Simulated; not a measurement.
# Cs2I6Os2, a composed functional: a self-consistent calculation at fixed positions

Program: an electronic-structure code (development build), plane waves with its own PAW datasets. The cell is a known structure type with other elements put in, at an estimated volume. It was generated, and needn't be a real material.

## Input

Lengths are in Å, energies in eV and positions fractional. Keys for the starting density, mixing and convergence are left out.

```yaml
crystal:
  lattice:
    - [8.12487095, 0.0, 0.0]
    - [-4.06243597, 7.036347, 0.0]
    - [0.0, 0.0, 6.90266855]
  atoms:
    - { symbol: Cs, position: [0.3333, 0.6667, 0.75] }
    - { symbol: Cs, position: [0.6666, 0.3333, 0.25] }
    - { symbol: I, position: [0.1653, 0.8347, 0.25] }
    - { symbol: I, position: [0.3306, 0.1653, 0.75] }
    - { symbol: I, position: [0.1653, 0.3306, 0.25] }
    - { symbol: I, position: [0.8347, 0.1653, 0.75] }
    - { symbol: I, position: [0.6694, 0.8347, 0.25] }
    - { symbol: I, position: [0.8347, 0.6694, 0.75] }
    - { symbol: Os, position: [0.0, 0.0, 0.0] }
    - { symbol: Os, position: [0.0, 0.0, 0.5] }
kpoints:
  mp_grid: { grid: [3, 3, 3], shift: [0.0, 0.0, 0.5] }
magnetization:
  spin_polarized: false
scf:
  occupations: { method: fermi_dirac }
  lower_state_search: "off"
hamiltonian:
  pseudopotentials: { kind: paw }
  xc: { exchange: rpbe, correlation: lda }
basis:
  ecutwfc: 420
```

## Result

- Free energy: -79959.7524 eV per cell, -7995.9752 eV per atom (its zero depends on the PAW datasets)
- Energy extrapolated to zero smearing: -79959.6568 eV per cell
- Valence electrons: 152
- k-points at the start of the run: 8
- Spin: not polarised

Electrons near each atom are the smooth valence density's integral over a sphere (radii in Å: Cs 1.40, I 1.40, Os 1.40). The spheres may overlap, only waves up to 11 Å⁻¹ are summed, and the values aren't ionic charges.

| Atom | Electrons |
|---|---|
| Cs 1 | 6.70 |
| Cs 2 | 6.70 |
| I 3 | 15.14 |
| I 4 | 15.14 |
| I 5 | 15.14 |
| I 6 | 15.14 |
| I 7 | 15.14 |
| I 8 | 15.14 |
| Os 9 | 14.49 |
| Os 10 | 14.49 |

Long-wave Fourier components of the smooth valence density, as its integral over the cell times exp(-iG·r), in electrons:

| h k l | d, Å | Re | Im |
|---|---|---|---|
| 0 1 0 | 7.036 | 37.8 | 0.00 |
| 1 0 0 | 7.036 | 37.8 | 0.00 |
| 1 -1 0 | 7.036 | 37.8 | 0.00 |
| 0 1 1 | 4.928 | 13.5 | 0.00 |
| 0 1 -1 | 4.928 | -13.5 | 0.00 |
| 1 0 1 | 4.928 | -13.5 | 0.00 |
| 1 0 -1 | 4.928 | 13.5 | 0.00 |
| 1 -1 1 | 4.928 | 13.5 | 0.00 |
| 1 -1 -1 | 4.928 | -13.5 | 0.00 |
| 1 1 0 | 4.062 | 7.27 | 0.00 |
| 1 -2 0 | 4.062 | 7.27 | 0.00 |
| 2 -1 0 | 4.062 | 7.27 | 0.01 |
| 0 2 0 | 3.518 | -17.3 | 0.00 |
| 2 0 0 | 3.518 | -17.3 | 0.00 |

This state isn't known to be the ground state.
